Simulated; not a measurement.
# C2Rb2Pt, a composed functional: a self-consistent calculation at fixed positions

Program: an electronic-structure code (development build), plane waves with its own PAW datasets. The cell is a known structure type with other elements put in, then strained and with its atoms displaced. It was generated, and needn't be a real material.

## Input

Lengths are in Å, energies in eV and positions fractional. Keys for the starting density, mixing and convergence are left out.

```yaml
crystal:
  lattice:
    - [2.653841, 4.59994, 0.001604]
    - [-2.653996, 4.600029, -0.001147]
    - [0.002715, 0.00026, 5.241562]
  atoms:
    - { symbol: C, position: [0.978548, 0.998857, 0.406209] }
    - { symbol: C, position: [0.996457, 0.005984, 0.625654] }
    - { symbol: Rb, position: [0.322759, 0.333565, 0.250921] }
    - { symbol: Rb, position: [0.659655, 0.637365, 0.687425] }
    - { symbol: Pt, position: [0.000317, 0.016811, 0.986612] }
kpoints:
  mp_grid: { grid: [3, 3, 2], shift: [0, 0, 0] }
magnetization:
  spin_polarized: false
scf:
  occupations: { method: fermi_dirac }
hamiltonian:
  pseudopotentials: { kind: paw }
  xc: { preset: r2scan0, exx: 0.309 }
basis:
  ecutwfc: 500
```

## Result

The hybrid ran on the mesh above. Its free energy and density were then corrected to a 4×4×4 mesh, by adding the change that an r2SCAN run showed between the two meshes.

- Free energy: -19590.8987 eV per cell, -3918.1797 eV per atom (its zero depends on the PAW datasets)
- Valence electrons: 44
- k-points at the start of the run: 10
- Spin: not polarised

Electrons near each atom are the smooth valence density's integral over a sphere (radii in Å: C 1.06, Rb 1.40, Pt 1.40). The spheres may overlap, only waves up to 11 Å⁻¹ are summed, and the values aren't ionic charges.

| Atom | Electrons |
|---|---|
| C 1 | 4.51 |
| C 2 | 4.72 |
| Rb 3 | 7.48 |
| Rb 4 | 7.48 |
| Pt 5 | 17.31 |

Long-wave Fourier components of the smooth valence density, as its integral over the cell times exp(-iG·r), in electrons:

| h k l | d, Å | Re | Im |
|---|---|---|---|
| 0 0 1 | 5.242 | 7.38 | 1.30 |
| 1 1 0 | 4.600 | 15.8 | -1.93 |
| 0 1 0 | 4.598 | 14.0 | -2.28 |
| 1 0 0 | 4.598 | 15.1 | 0.16 |
| 1 0 1 | 3.458 | 1.01 | -0.76 |
| 0 1 -1 | 3.458 | 16.8 | -3.63 |
| 1 1 1 | 3.458 | 17.4 | 3.01 |
| 1 1 -1 | 3.457 | -0.25 | -2.70 |
| 0 1 1 | 3.455 | 1.71 | -1.69 |
| 1 0 -1 | 3.455 | 17.2 | -3.14 |
| 1 2 0 | 2.655 | 20.0 | -0.23 |
| 2 1 0 | 2.655 | 20.2 | 0.91 |
| 1 -1 0 | 2.654 | 20.4 | 1.12 |
| 0 0 2 | 2.621 | 4.48 | -0.84 |

This state isn't known to be the ground state.
